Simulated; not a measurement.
# Li3TbTl2, r2SCAN: a self-consistent calculation at fixed positions

Program: an electronic-structure code (development build), plane waves with its own PAW datasets. The cell is a known structure type with other elements put in, then strained and with its atoms displaced. It was generated, and needn't be a real material.

## Input

Lengths are in Å, energies in eV and positions fractional. Keys for the starting density, mixing and convergence are left out.

```yaml
crystal:
  lattice:
    - [4.464108, 0.155209, 0.140596]
    - [-2.097639, 3.944691, -0.021232]
    - [0.222587, 0.089696, 7.133324]
  atoms:
    - { symbol: Li, position: [0.366317, 0.672274, 0.632575] }
    - { symbol: Li, position: [0.670388, 0.348806, 0.362969] }
    - { symbol: Li, position: [0.028039, 0.98436, 0.510794] }
    - { symbol: Tb, position: [0.984913, 0.03258, 0.989761] }
    - { symbol: Tl, position: [0.387159, 0.673023, 0.254334] }
    - { symbol: Tl, position: [0.669956, 0.369626, 0.766105] }
kpoints:
  mp_grid: { grid: [5, 5, 3], shift: [0.0, 0.5, 0.5] }
magnetization:
  spin_polarized: true
scf:
  occupations: { method: fermi_dirac }
hamiltonian:
  pseudopotentials: { kind: paw }
  xc: r2scan
basis:
  ecutwfc: 500
```

## Result

- Free energy: -33490.7005 eV per cell, -5581.7834 eV per atom (its zero depends on the PAW datasets)
- Energy extrapolated to zero smearing: -33490.6343 eV per cell
- Valence electrons: 54
- k-points at the start of the run: 38
- Spin: collinear
- Total spin moment of the cell: about 6.4 μB

Electrons near each atom are the smooth valence density's integral over a sphere (radii in Å: Li 1.40, Tb 1.40, Tl 1.40). The spheres may overlap, only waves up to 11 Å⁻¹ are summed, and the values aren't ionic charges. The spin moments are the program's own, from other spheres that don't overlap.

| Atom | Electrons | Spin moment, μB |
|---|---|---|
| Li 1 | 2.85 | 0.01 |
| Li 2 | 2.82 | 0.00 |
| Li 3 | 2.62 | 0.00 |
| Tb 4 | 16.67 | 6.06 |
| Tl 5 | 11.44 | 0.01 |
| Tl 6 | 11.48 | 0.02 |

Long-wave Fourier components of the smooth valence density, as its integral over the cell times exp(-iG·r), in electrons:

| h k l | d, Å | Re | Im |
|---|---|---|---|
| 0 0 1 | 7.122 | 11.6 | 1.19 |
| 0 1 0 | 4.014 | 3.10 | -1.06 |
| 1 0 0 | 4.008 | 2.25 | 3.25 |
| 1 -1 0 | 3.786 | 8.63 | 3.70 |
| 1 0 1 | 3.596 | 2.10 | 5.32 |
| 0 0 2 | 3.561 | -1.90 | 3.47 |
| 0 1 1 | 3.530 | 22.1 | -4.32 |
| 0 1 -1 | 3.465 | 0.89 | -3.09 |
| 1 -1 1 | 3.403 | 22.9 | 3.53 |
| 1 0 -1 | 3.398 | 21.3 | -0.63 |
| 1 -1 -1 | 3.286 | -1.12 | 2.75 |
| 1 0 2 | 2.754 | 16.3 | -0.08 |
| 0 1 2 | 2.693 | 22.8 | -2.98 |
| 1 -1 2 | 2.650 | 18.2 | 2.82 |

This state isn't known to be the ground state. An open f shell has many self-consistent states, and a run often ends in a higher one.
